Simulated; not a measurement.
# DyAg, PBE: a self-consistent calculation at fixed positions

Program: an electronic-structure code (development build), plane waves with its own PAW datasets. The cell is a known structure type with other elements put in, then strained and with its atoms displaced. It was generated, and needn't be a real material.

## Input

Lengths are in Å, energies in eV and positions fractional. Keys for the starting density, mixing and convergence are left out.

```yaml
crystal:
  lattice:
    - [0.021579, 2.951159, 2.946932]
    - [3.031712, -0.010285, 2.978795]
    - [2.976156, 2.927465, 0.045272]
  atoms:
    - { symbol: Dy, position: [0.136779, 0.931811, 0.916628] }
    - { symbol: Ag, position: [0.475525, 0.542253, 0.456569] }
kpoints:
  mp_grid: { grid: [5, 5, 5], shift: [0.0, 0.0, 0.0] }
magnetization:
  spin_polarized: false
scf:
  occupations: { method: fermi_dirac }
  lower_state_search: "off"
hamiltonian:
  pseudopotentials: { kind: paw }
  xc: pbe
basis:
  ecutwfc: 420
```

## Result

- Free energy: -18191.8863 eV per cell, -9095.9432 eV per atom (its zero depends on the PAW datasets)
- Energy extrapolated to zero smearing: -18191.4884 eV per cell
- Valence electrons: 39
- k-points at the start of the run: 63
- Spin: not polarised

Electrons near each atom are the smooth valence density's integral over a sphere (radii in Å: Dy 1.40, Ag 1.40). The spheres may overlap, only waves up to 11 Å⁻¹ are summed, and the values aren't ionic charges.

| Atom | Electrons |
|---|---|
| Dy 1 | 18.00 |
| Ag 2 | 18.26 |

Long-wave Fourier components of the smooth valence density, as its integral over the cell times exp(-iG·r), in electrons:

| h k l | d, Å | Re | Im |
|---|---|---|---|
| 0 1 0 | 3.454 | -0.73 | 9.42 |
| 1 1 1 | 3.438 | 0.14 | -0.94 |
| 1 0 0 | 3.405 | -4.57 | -12.6 |
| 0 0 1 | 3.369 | -1.30 | 3.17 |
| 0 1 1 | 2.992 | 19.9 | 10.4 |
| 1 0 1 | 2.944 | 23.1 | 1.03 |
| 1 1 0 | 2.939 | 23.7 | -6.60 |
| 1 2 1 | 2.125 | 17.1 | 3.73 |
| 1 -1 0 | 2.111 | 10.7 | -5.30 |
| 1 1 2 | 2.087 | 15.5 | 9.01 |
| 2 1 1 | 2.085 | 15.0 | -3.65 |
| 0 1 -1 | 2.075 | 16.6 | -5.35 |
| 1 0 -1 | 2.070 | 10.3 | -9.97 |
| 0 2 1 | 1.817 | -5.49 | 9.41 |

This state isn't known to be the ground state.
